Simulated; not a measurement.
# Rh2PrAl2, a composed functional: a self-consistent calculation at fixed positions

Program: an electronic-structure code (development build), plane waves with its own PAW datasets. The cell is a known structure type with other elements put in, then strained and with its atoms displaced. It was generated, and needn't be a real material.

## Input

Lengths are in Å, energies in eV and positions fractional. Keys for the starting density, mixing and convergence are left out.

```yaml
crystal:
  lattice:
    - [0.040867, 3.855767, -0.015194]
    - [4.307243, 0.040867, 0.067446]
    - [2.086316, 1.968082, -5.354742]
  atoms:
    - { symbol: Rh, position: [0.377183, 0.351177, 0.260772] }
    - { symbol: Rh, position: [0.662191, 0.650908, 0.764709] }
    - { symbol: Pr, position: [0.010651, 0.017733, 0.006046] }
    - { symbol: Al, position: [0.765604, 0.246193, 0.509542] }
    - { symbol: Al, position: [0.289625, 0.752272, 0.494231] }
kpoints:
  mp_grid: { grid: [5, 5, 4], shift: [0.5, 0.0, 0.5] }
magnetization:
  spin_polarized: false
scf:
  occupations: { method: gaussian, width: 0.0282 }
  lower_state_search: "off"
hamiltonian:
  pseudopotentials: { kind: paw }
  xc: { exchange: slater, correlation: none }
basis:
  ecutwfc: 420
```

## Result

- Free energy: -19896.0201 eV per cell, -3979.2040 eV per atom (its zero depends on the PAW datasets)
- Energy extrapolated to zero smearing: -19896.0171 eV per cell
- Valence electrons: 53
- k-points at the start of the run: 50
- Spin: not polarised

Electrons near each atom are the smooth valence density's integral over a sphere (radii in Å: Rh 1.40, Pr 1.40, Al 1.40). The spheres may overlap, only waves up to 11 Å⁻¹ are summed, and the values aren't ionic charges.

| Atom | Electrons |
|---|---|
| Rh 1 | 16.54 |
| Rh 2 | 16.45 |
| Pr 3 | 10.38 |
| Al 4 | 2.64 |
| Al 5 | 2.57 |

Long-wave Fourier components of the smooth valence density, as its integral over the cell times exp(-iG·r), in electrons:

| h k l | d, Å | Re | Im |
|---|---|---|---|
| 0 0 1 | 5.379 | 6.29 | -0.35 |
| 0 1 0 | 4.042 | -7.51 | -0.78 |
| 0 1 1 | 3.953 | -13.4 | 0.69 |
| 1 0 1 | 3.639 | -12.0 | 3.19 |
| 1 0 0 | 3.620 | -8.37 | 1.44 |
| 1 1 1 | 2.901 | 23.7 | -5.12 |
| 1 -1 0 | 2.843 | 24.4 | -1.99 |
| 0 1 -1 | 2.800 | 21.0 | 0.84 |
| 0 1 2 | 2.713 | 15.6 | -2.73 |
| 0 0 2 | 2.689 | -13.8 | 2.73 |
| 1 0 2 | 2.636 | 15.5 | -3.88 |
| 1 0 -1 | 2.615 | 19.0 | -0.77 |
| 1 1 0 | 2.570 | -0.29 | -0.19 |
| 1 -1 1 | 2.542 | 3.84 | 0.10 |

This state isn't known to be the ground state.
